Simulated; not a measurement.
# Br12Ru4, r2SCAN: a self-consistent calculation at fixed positions

Program: an electronic-structure code (development build), plane waves with its own PAW datasets. The cell is a known structure type with other elements put in, at an estimated volume. It was generated, and needn't be a real material.

## Input

Lengths are in Å, energies in eV and positions fractional. Keys for the starting density, mixing and convergence are left out.

```yaml
crystal:
  lattice:
    - [-3.66376335, 5.17144144, 0.0]
    - [3.66376335, 0.0, 10.97547409]
    - [3.66376335, 5.17144144, 0.0]
  atoms:
    - { symbol: Br, position: [0.2784, 0.0746, 0.4476] }
    - { symbol: Br, position: [0.7962, 0.0746, 0.9778] }
    - { symbol: Br, position: [0.9778, 0.4254, 0.7962] }
    - { symbol: Br, position: [0.4476, 0.4254, 0.2784] }
    - { symbol: Br, position: [0.7216, 0.9254, 0.5524] }
    - { symbol: Br, position: [0.2038, 0.9254, 0.0222] }
    - { symbol: Br, position: [0.0222, 0.5746, 0.2038] }
    - { symbol: Br, position: [0.5524, 0.5746, 0.7216] }
    - { symbol: Ru, position: [0.04164, 0.08328, 0.20836] }
    - { symbol: Ru, position: [0.20836, 0.41672, 0.04164] }
    - { symbol: Ru, position: [0.95836, 0.91672, 0.79164] }
    - { symbol: Ru, position: [0.79164, 0.58328, 0.95836] }
    - { symbol: Br, position: [0.3445, 0.25, 0.9055] }
    - { symbol: Br, position: [0.9055, 0.25, 0.3445] }
    - { symbol: Br, position: [0.6555, 0.75, 0.0945] }
    - { symbol: Br, position: [0.0945, 0.75, 0.6555] }
kpoints:
  mp_grid: { grid: [3, 2, 3], shift: [0.5, 0.5, 0.5] }
magnetization:
  spin_polarized: false
scf:
  occupations: { method: methfessel_paxton, width: 0.0643 }
  lower_state_search: "off"
hamiltonian:
  pseudopotentials: { kind: paw }
  xc: r2scan
basis:
  ecutwfc: 500
```

## Result

- Free energy: -57082.9829 eV per cell, -3567.6864 eV per atom (its zero depends on the PAW datasets)
- Energy extrapolated to zero smearing: -57082.9805 eV per cell
- Valence electrons: 148
- k-points at the start of the run: 6
- Spin: not polarised

Electrons near each atom are the smooth valence density's integral over a sphere (radii in Å: Br 1.40, Ru 1.40). The spheres may overlap, only waves up to 11 Å⁻¹ are summed, and the values aren't ionic charges.

| Atom | Electrons |
|---|---|
| Br 1 | 6.15 |
| Br 2 | 6.15 |
| Br 3 | 6.15 |
| Br 4 | 6.15 |
| Br 5 | 6.15 |
| Br 6 | 6.15 |
| Br 7 | 6.15 |
| Br 8 | 6.15 |
| Ru 9 | 15.18 |
| Ru 10 | 15.18 |
| Ru 11 | 15.18 |
| Ru 12 | 15.18 |
| Br 13 | 6.19 |
| Br 14 | 6.19 |
| Br 15 | 6.19 |
| Br 16 | 6.19 |

Long-wave Fourier components of the smooth valence density, as the integral over the cell of the density times exp(-iG·r), in electrons:

| h k l | d, Å | Re | Im |
|---|---|---|---|
| 0 0 1 | 5.769 | 38.1 | 0.00 |
| 0 1 1 | 5.769 | -38.1 | 0.00 |
| 1 0 0 | 5.769 | 38.1 | 0.00 |
| 1 -1 0 | 5.769 | 38.1 | 0.00 |
| 0 2 0 | 5.488 | 30.9 | 0.00 |
| 1 1 1 | 4.678 | -27.2 | 0.00 |
| 1 -1 1 | 4.678 | 27.2 | 0.00 |
| 0 1 -1 | 4.630 | 2.89 | 0.00 |
| 0 2 1 | 4.630 | -2.89 | 0.00 |
| 1 1 0 | 4.630 | -2.89 | 0.00 |
| 1 -2 0 | 4.630 | -2.89 | 0.00 |
| 0 2 -1 | 3.539 | 26.2 | 0.00 |
| 0 3 1 | 3.539 | -26.2 | 0.00 |
| 1 2 0 | 3.539 | 26.2 | 0.00 |

This state isn't known to be the ground state.
